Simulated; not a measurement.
# Ge2Rb2I6, BLYP with spin-orbit coupling: a self-consistent calculation at fixed positions

Program: an electronic-structure code (development build), plane waves with its own PAW datasets. The cell is strained, with displaced atoms. It was generated, and needn't be a real material.

## Input

Lengths are in Å, energies in eV and positions fractional. Keys for the starting density, mixing and convergence are left out.

```yaml
crystal:
  lattice:
    - [5.7704, 0.097698, -5.840746]
    - [0.047041, 5.822938, -0.050656]
    - [5.681735, -0.003615, 5.752081]
  atoms:
    - { symbol: Ge, position: [0.002818, 0.002523, 0.000127] }
    - { symbol: Ge, position: [0.497998, 0.987416, 0.503386] }
    - { symbol: Rb, position: [0.008589, 0.511915, 0.490896] }
    - { symbol: Rb, position: [0.494429, 0.506397, 0.002172] }
    - { symbol: I, position: [0.251058, 0.00772, 0.24951] }
    - { symbol: I, position: [0.743168, 0.998965, 0.753174] }
    - { symbol: I, position: [0.993781, 0.510893, 0.998384] }
    - { symbol: I, position: [0.499468, 0.502211, 0.499407] }
    - { symbol: I, position: [0.250384, 0.996878, 0.740188] }
    - { symbol: I, position: [0.752095, 0.988299, 0.246021] }
kpoints:
  mp_grid: { grid: [3, 3, 3], shift: [0.0, 0.0, 0.5] }
magnetization:
  noncollinear: true
  spin_orbit: true
scf:
  occupations: { method: gaussian, width: 0.1301 }
hamiltonian:
  pseudopotentials: { kind: paw_fr }
  xc: blyp
basis:
  ecutwfc: 420
```

## Result

- Free energy: -60381.4003 eV per cell, -6038.1400 eV per atom (its zero depends on the PAW datasets)
- Energy extrapolated to zero smearing: -60381.4003 eV per cell
- Valence electrons: 148
- k-points at the start of the run: 14
- Spin: spinor wavefunctions, with every site's spin moment under 0.01 μB

Electrons near each atom are the smooth valence density's integral over a sphere (radii in Å: Ge 1.40, Rb 1.40, I 1.40). The spheres may overlap, only waves up to 11 Å⁻¹ are summed, and the values aren't ionic charges.

| Atom | Electrons |
|---|---|
| Ge 1 | 12.61 |
| Ge 2 | 12.64 |
| Rb 3 | 7.41 |
| Rb 4 | 7.41 |
| I 5 | 15.13 |
| I 6 | 15.13 |
| I 7 | 15.12 |
| I 8 | 15.12 |
| I 9 | 15.14 |
| I 10 | 15.12 |

Long-wave Fourier components of the smooth valence density, as the integral over the cell of the density times exp(-iG·r), in electrons:

| h k l | d, Å | Re | Im |
|---|---|---|---|
| 1 0 0 | 8.208 | -0.63 | -0.52 |
| 0 0 1 | 8.085 | -0.20 | -0.22 |
| 0 1 0 | 5.822 | 39.8 | 3.52 |
| 1 0 -1 | 5.795 | 39.9 | 3.31 |
| 1 0 1 | 5.725 | 39.7 | 1.06 |
| 1 1 0 | 4.803 | -1.92 | -0.42 |
| 0 1 -1 | 4.726 | -0.13 | -1.18 |
| 0 1 1 | 4.723 | -0.15 | 0.04 |
| 1 -1 0 | 4.696 | 1.03 | -0.16 |
| 1 1 -1 | 4.143 | 7.87 | 0.80 |
| 1 1 1 | 4.115 | 7.94 | 2.56 |
| 2 0 0 | 4.104 | 7.99 | 0.20 |
| 1 -1 -1 | 4.072 | 8.14 | 2.04 |
| 1 -1 1 | 4.050 | 8.02 | -2.99 |

This state isn't known to be the ground state.
